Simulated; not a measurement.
# V2Cl2O2, PBE0: a self-consistent calculation at fixed positions

Program: an electronic-structure code (development build), plane waves with its own PAW datasets. The cell matches entry 2106692 of the Crystallography Open Database, at 0.993 times its volume per atom.

## Input

Lengths are in Å, energies in eV and positions fractional. Keys for the starting density, mixing and convergence are left out.

```yaml
crystal:
  lattice:
    - [3.770929, 0.0, 0.0]
    - [0.0, 3.292081, 0.0]
    - [0.0, 0.0, 7.891018]
  atoms:
    - { symbol: V, position: [0.0, 0.5, 0.1148], spin: 2.0 }
    - { symbol: V, position: [0.5, 0.0, 0.8852], spin: 2.0 }
    - { symbol: Cl, position: [0.0, 0.0, 0.3279] }
    - { symbol: Cl, position: [0.5, 0.5, 0.6721] }
    - { symbol: O, position: [0.0, 0.0, 0.9542] }
    - { symbol: O, position: [0.5, 0.5, 0.0458] }
kpoints:
  mp_grid: { grid: [3, 3, 1], shift: [0, 0, 0] }
magnetization:
  spin_polarized: true
scf:
  occupations: { method: fermi_dirac, width: 0.018 }
hamiltonian:
  pseudopotentials: { kind: paw }
  xc: pbe0
total_charge: -2
basis:
  ecutwfc: 420
```

## Result

The hybrid ran on the mesh above. Its free energy and density were then corrected to a 5×6×3 mesh, by adding the change that a PBE run showed between the two meshes.

- Free energy: -9109.1434 eV per cell, -1518.1906 eV per atom (its zero depends on the PAW datasets)
- Valence electrons: 54
- k-points at the start of the run: 4
- Spin: collinear
- Total spin moment of the cell: about 6.2 μB

Electrons near each atom are the smooth valence density's integral over a sphere (radii in Å: V 1.40, Cl 1.28, O 0.95). The spheres may overlap, only waves up to 11 Å⁻¹ are summed, and the values aren't ionic charges. The spin moments are the program's own, from other spheres that don't overlap.

| Atom | Electrons | Spin moment, μB |
|---|---|---|
| V 1 | 13.03 | 2.05 |
| V 2 | 13.03 | 2.05 |
| Cl 3 | 6.49 | 0.03 |
| Cl 4 | 6.49 | 0.03 |
| O 5 | 5.91 | 0.06 |
| O 6 | 5.91 | 0.06 |

Long-wave Fourier components of the smooth valence density, as its integral over the cell times exp(-iG·r), in electrons:

| h k l | d, Å | Re | Im |
|---|---|---|---|
| 0 0 1 | 7.891 | 23.3 | 0.00 |
| 0 0 2 | 3.946 | 5.91 | 0.00 |
| 1 0 1 | 3.402 | 0.00 | -16.6 |
| 1 0 -1 | 3.402 | 0.00 | 16.6 |
| 0 1 1 | 3.038 | 0.00 | 7.53 |
| 0 1 -1 | 3.038 | 0.00 | -7.53 |
| 1 0 2 | 2.726 | 0.00 | -5.84 |
| 1 0 -2 | 2.726 | 0.00 | 5.84 |
| 0 0 3 | 2.630 | 2.50 | 0.00 |
| 0 1 2 | 2.528 | 0.00 | 23.6 |
| 0 1 -2 | 2.528 | 0.00 | -23.6 |
| 1 1 0 | 2.480 | -1.58 | 0.00 |
| 1 -1 0 | 2.480 | -1.58 | 0.00 |
| 1 1 1 | 2.366 | -5.42 | 0.00 |

This state isn't known to be the ground state. A hybrid can settle in a wrong state on a partly filled d or f shell, so these values are doubtful.
